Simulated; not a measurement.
# C4SH4F2, PBE: a self-consistent calculation at fixed positions

Program: an electronic-structure code (development build), plane waves with its own PAW datasets. The system is an isolated atom, molecule or cluster in a periodic box.

## Input

Lengths are in Å, energies in eV and positions fractional. Keys for the starting density, mixing and convergence are left out.

```yaml
crystal:
  lattice:
    - [11.095122, 0.0, 0.0]
    - [0.0, 11.794958, 0.0]
    - [0.0, 0.0, 11.40276]
  atoms:
    - { symbol: C, position: [0.429587562, 0.396053413, 0.393194012] }
    - { symbol: C, position: [0.47261386, 0.416606182, 0.501121504] }
    - { symbol: C, position: [0.434469001, 0.511085173, 0.577355933] }
    - { symbol: C, position: [0.523334746, 0.607742301, 0.540718172] }
    - { symbol: S, position: [0.654197689, 0.594981972, 0.612545771] }
    - { symbol: H, position: [0.456473554, 0.330318101, 0.338585305] }
    - { symbol: F, position: [0.387381464, 0.482404561, 0.336472797] }
    - { symbol: F, position: [0.521606316, 0.325284652, 0.551976208] }
    - { symbol: H, position: [0.345802311, 0.542793436, 0.550472173] }
    - { symbol: H, position: [0.426942991, 0.48778449, 0.663527203] }
    - { symbol: H, position: [0.502345814, 0.674715348, 0.498031049] }
kpoints:
  mp_grid: { grid: [1, 1, 1], shift: [0.0, 0.0, 0.0] }
magnetization:
  spin_polarized: false
scf:
  occupations: { method: methfessel_paxton, width: 0.1573 }
  lower_state_search: "off"
hamiltonian:
  pseudopotentials: { kind: paw }
  xc: pbe
basis:
  ecutwfc: 420
```

## Result

- Free energy: -3581.7745 eV per cell, -325.6159 eV per atom (its zero depends on the PAW datasets)
- Energy extrapolated to zero smearing: -3581.7745 eV per cell
- Valence electrons: 40
- k-points at the start of the run: 1
- Spin: not polarised

Electrons near each atom are the smooth valence density's integral over a sphere (radii in Å: C 1.06, S 1.32, H 0.66, F 0.96). The spheres may overlap, only waves up to 11 Å⁻¹ are summed, and the values aren't ionic charges.

| Atom | Electrons |
|---|---|
| C 1 | 5.22 |
| C 2 | 5.06 |
| C 3 | 4.75 |
| C 4 | 4.36 |
| S 5 | 5.50 |
| H 6 | 0.94 |
| F 7 | 6.90 |
| F 8 | 6.84 |
| H 9 | 0.87 |
| H 10 | 0.95 |
| H 11 | 1.05 |

Long-wave Fourier components of the smooth valence density, as its integral over the cell times exp(-iG·r), in electrons:

| h k l | d, Å | Re | Im |
|---|---|---|---|
| 0 1 0 | 11.795 | -30.7 | -5.07 |
| 0 0 1 | 11.403 | -31.2 | 0.78 |
| 1 0 0 | 11.095 | -32.9 | -3.42 |
| 0 1 1 | 8.198 | 19.9 | 4.93 |
| 0 1 -1 | 8.198 | 26.6 | 3.80 |
| 1 1 0 | 8.082 | 21.0 | 10.4 |
| 1 -1 0 | 8.082 | 28.5 | -1.71 |
| 1 0 1 | 7.952 | 19.2 | 1.27 |
| 1 0 -1 | 7.952 | 33.3 | 1.99 |
| 1 1 1 | 6.593 | -8.76 | -8.31 |
| 1 1 -1 | 6.593 | -24.5 | -6.75 |
| 1 -1 1 | 6.593 | -18.0 | 2.16 |
| 1 -1 -1 | 6.593 | -25.5 | 3.20 |
| 0 2 0 | 5.897 | 11.7 | 4.35 |

This state isn't known to be the ground state.
